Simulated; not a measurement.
# Nd4Au2P4O2, r2SCAN: a self-consistent calculation at fixed positions

Program: an electronic-structure code (development build), plane waves with its own PAW datasets. The cell is disordered. It was generated, and needn't be a real material.

## Input

Lengths are in Å, energies in eV and positions fractional. Keys for the starting density, mixing and convergence are left out.

```yaml
crystal:
  lattice:
    - [6.12734, 1.271911, -0.029898]
    - [-0.228808, 5.492418, 0.563811]
    - [-0.146065, 0.979043, 7.317141]
  atoms:
    - { symbol: Nd, position: [0.898254, 0.89041, 0.666014] }
    - { symbol: Nd, position: [0.85386, 0.480928, 0.391236] }
    - { symbol: Nd, position: [0.419892, 0.295836, 0.635477] }
    - { symbol: Nd, position: [0.006911, 0.295497, 0.935246] }
    - { symbol: Au, position: [0.390517, 0.652205, 0.254047] }
    - { symbol: Au, position: [0.64553, 0.986097, 0.998415] }
    - { symbol: P, position: [0.977745, 0.961059, 0.281199] }
    - { symbol: P, position: [0.280541, 0.939554, 0.458143] }
    - { symbol: P, position: [0.086685, 0.745827, 0.030886] }
    - { symbol: P, position: [0.571754, 0.572822, 0.970391] }
    - { symbol: O, position: [0.414825, 0.063558, 0.209775] }
    - { symbol: O, position: [0.200263, 0.293936, 0.248051] }
kpoints:
  mp_grid: { grid: [3, 4, 3], shift: [0.0, 0.0, 0.5] }
magnetization:
  spin_polarized: false
scf:
  occupations: { method: fermi_dirac }
  lower_state_search: standard
hamiltonian:
  pseudopotentials: { kind: paw }
  xc: r2scan
basis:
  ecutwfc: 500
```

## Result

- Free energy: -59867.8317 eV per cell, -4988.9860 eV per atom (its zero depends on the PAW datasets)
- Energy extrapolated to zero smearing: -59867.1758 eV per cell
- Valence electrons: 126
- k-points at the start of the run: 19
- Spin: not polarised

Electrons near each atom are the smooth valence density's integral over a sphere (radii in Å: Nd 1.40, Au 1.40, P 1.39, O 0.95). The spheres may overlap, only waves up to 11 Å⁻¹ are summed, and the values aren't ionic charges.

| Atom | Electrons |
|---|---|
| Nd 1 | 11.67 |
| Nd 2 | 11.57 |
| Nd 3 | 11.56 |
| Nd 4 | 11.62 |
| Au 5 | 18.12 |
| Au 6 | 17.99 |
| P 7 | 4.76 |
| P 8 | 4.76 |
| P 9 | 4.63 |
| P 10 | 4.43 |
| O 11 | 5.55 |
| O 12 | 5.54 |

Long-wave Fourier components of the smooth valence density, as the integral over the cell of the density times exp(-iG·r), in electrons:

| h k l | d, Å | Re | Im |
|---|---|---|---|
| 0 0 1 | 7.175 | 9.68 | -17.1 |
| 1 0 0 | 6.172 | -5.88 | 0.76 |
| 0 1 0 | 5.299 | 5.48 | -0.24 |
| 0 1 1 | 4.845 | 25.1 | 10.1 |
| 1 0 -1 | 4.765 | 10.6 | -2.68 |
| 1 0 1 | 4.597 | -19.1 | 19.1 |
| 1 1 0 | 4.395 | -6.51 | 5.96 |
| 1 1 1 | 4.069 | -27.2 | -3.15 |
| 0 1 -1 | 3.850 | 2.65 | -10.8 |
| 1 -1 0 | 3.728 | 1.45 | 15.4 |
| 1 -1 -1 | 3.597 | -20.1 | 13.4 |
| 0 0 2 | 3.587 | -2.48 | -0.55 |
| 1 1 -1 | 3.492 | 8.84 | 5.17 |
| 0 1 2 | 3.362 | 11.3 | -19.2 |

This state isn't known to be the ground state. Spin polarisation was switched off, and a magnetic state may lie much lower.
